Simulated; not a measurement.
# P2Cu3K3, PBE: a self-consistent calculation at fixed positions

Program: an electronic-structure code (development build), plane waves with its own PAW datasets. The cell is strained, with displaced atoms. It was generated, and needn't be a real material.

## Input

Lengths are in Å, energies in eV and positions fractional. Keys for the starting density, mixing and convergence are left out.

```yaml
crystal:
  lattice:
    - [3.018164, 5.131204, 0.029261]
    - [-2.953267, 5.093735, 0.02268]
    - [-0.013989, -3.373484, 6.563569]
  atoms:
    - { symbol: P, position: [0.784544, 0.707044, 0.223077] }
    - { symbol: P, position: [0.240264, 0.259553, 0.730039] }
    - { symbol: Cu, position: [0.506851, 0.502896, 0.993465] }
    - { symbol: Cu, position: [0.992078, 0.515864, 0.009206] }
    - { symbol: Cu, position: [0.479731, 0.99564, 0.991984] }
    - { symbol: K, position: [0.476246, 0.509243, 0.515073] }
    - { symbol: K, position: [0.097078, 0.098068, 0.267674] }
    - { symbol: K, position: [0.917357, 0.916782, 0.733708] }
kpoints:
  mp_grid: { grid: [4, 4, 3], shift: [0.0, 0.5, 0.0] }
magnetization:
  spin_polarized: false
scf:
  occupations: { method: fermi_dirac }
  lower_state_search: "off"
hamiltonian:
  pseudopotentials: { kind: paw }
  xc: pbe
basis:
  ecutwfc: 420
```

## Result

- Free energy: -26002.0844 eV per cell, -3250.2606 eV per atom (its zero depends on the PAW datasets)
- Energy extrapolated to zero smearing: -26002.0842 eV per cell
- Valence electrons: 94
- k-points at the start of the run: 24
- Spin: not polarised

Electrons near each atom are the smooth valence density's integral over a sphere (radii in Å: P 1.39, Cu 1.40, K 1.40). The spheres may overlap, only waves up to 11 Å⁻¹ are summed, and the values aren't ionic charges.

| Atom | Electrons |
|---|---|
| P 1 | 4.83 |
| P 2 | 4.41 |
| Cu 3 | 18.44 |
| Cu 4 | 18.67 |
| Cu 5 | 18.32 |
| K 6 | 7.81 |
| K 7 | 7.86 |
| K 8 | 7.83 |

Long-wave Fourier components of the smooth valence density, as its integral over the cell times exp(-iG·r), in electrons:

| h k l | d, Å | Re | Im |
|---|---|---|---|
| 0 0 1 | 6.581 | 44.4 | 1.39 |
| 1 0 0 | 5.023 | -11.0 | -2.24 |
| 0 1 0 | 4.967 | -13.4 | 2.20 |
| 1 1 -1 | 4.936 | -12.0 | -5.96 |
| 1 0 -1 | 4.577 | -11.0 | 4.81 |
| 1 1 0 | 4.559 | -11.1 | -2.89 |
| 0 1 -1 | 4.544 | -10.8 | 1.59 |
| 1 0 1 | 3.587 | -11.8 | -1.85 |
| 0 1 1 | 3.562 | -12.2 | 4.05 |
| 1 1 -2 | 3.532 | -12.3 | -3.28 |
| 0 0 2 | 3.290 | 35.6 | -1.25 |
| 1 1 1 | 3.141 | -29.7 | -0.78 |
| 1 0 -2 | 3.131 | -30.3 | 2.83 |
| 0 1 -2 | 3.123 | -29.2 | -0.27 |

This state isn't known to be the ground state.
